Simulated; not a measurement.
# Ho2In2Ag4, PBE: a self-consistent calculation at fixed positions

Program: an electronic-structure code (development build), plane waves with its own PAW datasets. The cell is strained, with displaced atoms. It was generated, and needn't be a real material.

## Input

Lengths are in Å, energies in eV and positions fractional. Keys for the starting density, mixing and convergence are left out.

```yaml
crystal:
  lattice:
    - [-6.742384, 3.485117, 4.010722]
    - [3.222941, 0.190572, 3.523648]
    - [3.435912, 3.636956, -0.022399]
  atoms:
    - { symbol: Ho, position: [0.996456, 0.996276, 0.008845] }
    - { symbol: Ho, position: [0.49924, 0.494577, 0.511226] }
    - { symbol: In, position: [0.257296, 0.767249, 0.740785] }
    - { symbol: In, position: [0.756407, 0.255714, 0.249459] }
    - { symbol: Ag, position: [0.116492, 0.368295, 0.371076] }
    - { symbol: Ag, position: [0.634077, 0.881637, 0.852909] }
    - { symbol: Ag, position: [0.369973, 0.135583, 0.105919] }
    - { symbol: Ag, position: [0.873228, 0.625964, 0.627573] }
kpoints:
  mp_grid: { grid: [2, 4, 4], shift: [0.0, 0.0, 0.5] }
magnetization:
  spin_polarized: false
scf:
  occupations: { method: fermi_dirac }
  lower_state_search: "off"
hamiltonian:
  pseudopotentials: { kind: paw }
  xc: pbe
basis:
  ecutwfc: 420
```

## Result

- Free energy: -64194.2518 eV per cell, -8024.2815 eV per atom (its zero depends on the PAW datasets)
- Energy extrapolated to zero smearing: -64193.5142 eV per cell
- Valence electrons: 144
- k-points at the start of the run: 16
- Spin: not polarised

Electrons near each atom are the smooth valence density's integral over a sphere (radii in Å: Ho 1.40, In 1.40, Ag 1.40). The spheres may overlap, only waves up to 11 Å⁻¹ are summed, and the values aren't ionic charges.

| Atom | Electrons |
|---|---|
| Ho 1 | 18.98 |
| Ho 2 | 18.96 |
| In 3 | 11.46 |
| In 4 | 11.47 |
| Ag 5 | 18.11 |
| Ag 6 | 18.11 |
| Ag 7 | 18.10 |
| Ag 8 | 18.11 |

Long-wave Fourier components of the smooth valence density, as its integral over the cell times exp(-iG·r), in electrons:

| h k l | d, Å | Re | Im |
|---|---|---|---|
| 1 0 0 | 8.306 | 1.60 | 1.49 |
| 0 0 1 | 4.285 | -0.45 | 2.92 |
| 0 1 0 | 4.162 | 0.93 | -1.76 |
| 2 0 0 | 4.153 | 12.1 | 2.68 |
| 1 0 -1 | 4.143 | 15.0 | 3.66 |
| 0 1 1 | 4.093 | 11.3 | -0.42 |
| 1 -1 -1 | 4.077 | 0.66 | -2.00 |
| 1 -1 0 | 3.810 | 14.8 | -0.93 |
| 1 1 0 | 3.638 | -8.99 | -0.25 |
| 1 0 1 | 3.543 | -8.71 | -6.01 |
| 1 1 1 | 3.367 | -1.52 | 0.06 |
| 2 -1 -1 | 3.340 | -8.54 | 2.62 |
| 2 0 -1 | 3.314 | -1.48 | 4.58 |
| 2 -1 0 | 3.028 | -2.52 | 0.89 |

This state isn't known to be the ground state.
